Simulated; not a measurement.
# S2Cu2C2O2, PBE: a self-consistent calculation at fixed positions

Program: an electronic-structure code (development build), plane waves with its own PAW datasets. The cell is a known structure type with other elements put in, then strained and with its atoms displaced. It was generated, and needn't be a real material.

## Input

Lengths are in Å, energies in eV and positions fractional. Keys for the starting density, mixing and convergence are left out.

```yaml
crystal:
  lattice:
    - [3.2711, -0.031943, 0.018593]
    - [-0.031943, 3.315673, -0.006633]
    - [0.039565, -0.014115, 7.178386]
  atoms:
    - { symbol: S, position: [0.23089, 0.266923, 0.64823] }
    - { symbol: S, position: [0.744602, 0.728758, 0.326781] }
    - { symbol: Cu, position: [0.199104, 0.760506, 0.501586] }
    - { symbol: Cu, position: [0.789102, 0.216007, 0.50263] }
    - { symbol: C, position: [0.245243, 0.269036, 0.15199] }
    - { symbol: C, position: [0.799057, 0.773951, 0.873355] }
    - { symbol: O, position: [0.221806, 0.755905, 0.995569] }
    - { symbol: O, position: [0.784726, 0.242813, 0.014676] }
kpoints:
  mp_grid: { grid: [6, 5, 3], shift: [0.5, 0.0, 0.0] }
magnetization:
  spin_polarized: false
scf:
  occupations: { method: fermi_dirac }
  lower_state_search: "off"
hamiltonian:
  pseudopotentials: { kind: paw }
  xc: pbe
basis:
  ecutwfc: 420
```

## Result

- Free energy: -16670.8881 eV per cell, -2083.8610 eV per atom (its zero depends on the PAW datasets)
- Energy extrapolated to zero smearing: -16670.8390 eV per cell
- Valence electrons: 70
- k-points at the start of the run: 45
- Spin: not polarised

Electrons near each atom are the smooth valence density's integral over a sphere (radii in Å: S 1.32, Cu 1.40, C 1.06, O 0.95). The spheres may overlap, only waves up to 11 Å⁻¹ are summed, and the values aren't ionic charges.

| Atom | Electrons |
|---|---|
| S 1 | 6.84 |
| S 2 | 6.11 |
| Cu 3 | 20.84 |
| Cu 4 | 20.87 |
| C 5 | 3.13 |
| C 6 | 3.26 |
| O 7 | 5.52 |
| O 8 | 5.48 |

Long-wave Fourier components of the smooth valence density, as its integral over the cell times exp(-iG·r), in electrons:

| h k l | d, Å | Re | Im |
|---|---|---|---|
| 0 0 1 | 7.178 | -25.6 | -0.65 |
| 0 0 2 | 3.589 | 36.7 | -1.72 |
| 0 1 0 | 3.315 | 3.93 | 0.30 |
| 1 0 0 | 3.271 | 11.2 | 0.18 |
| 0 1 -1 | 3.014 | -3.97 | -0.21 |
| 0 1 1 | 3.005 | -2.63 | 0.88 |
| 1 0 1 | 2.989 | -4.66 | 0.93 |
| 1 0 -1 | 2.964 | -7.65 | -0.56 |
| 0 1 -2 | 2.440 | 11.2 | 0.11 |
| 1 0 2 | 2.431 | 3.77 | -0.01 |
| 0 1 2 | 2.431 | -2.85 | 0.54 |
| 1 0 -2 | 2.404 | 13.3 | 0.32 |
| 0 0 3 | 2.393 | -18.2 | 1.73 |
| 1 -1 0 | 2.351 | -24.1 | 1.23 |

This state isn't known to be the ground state.
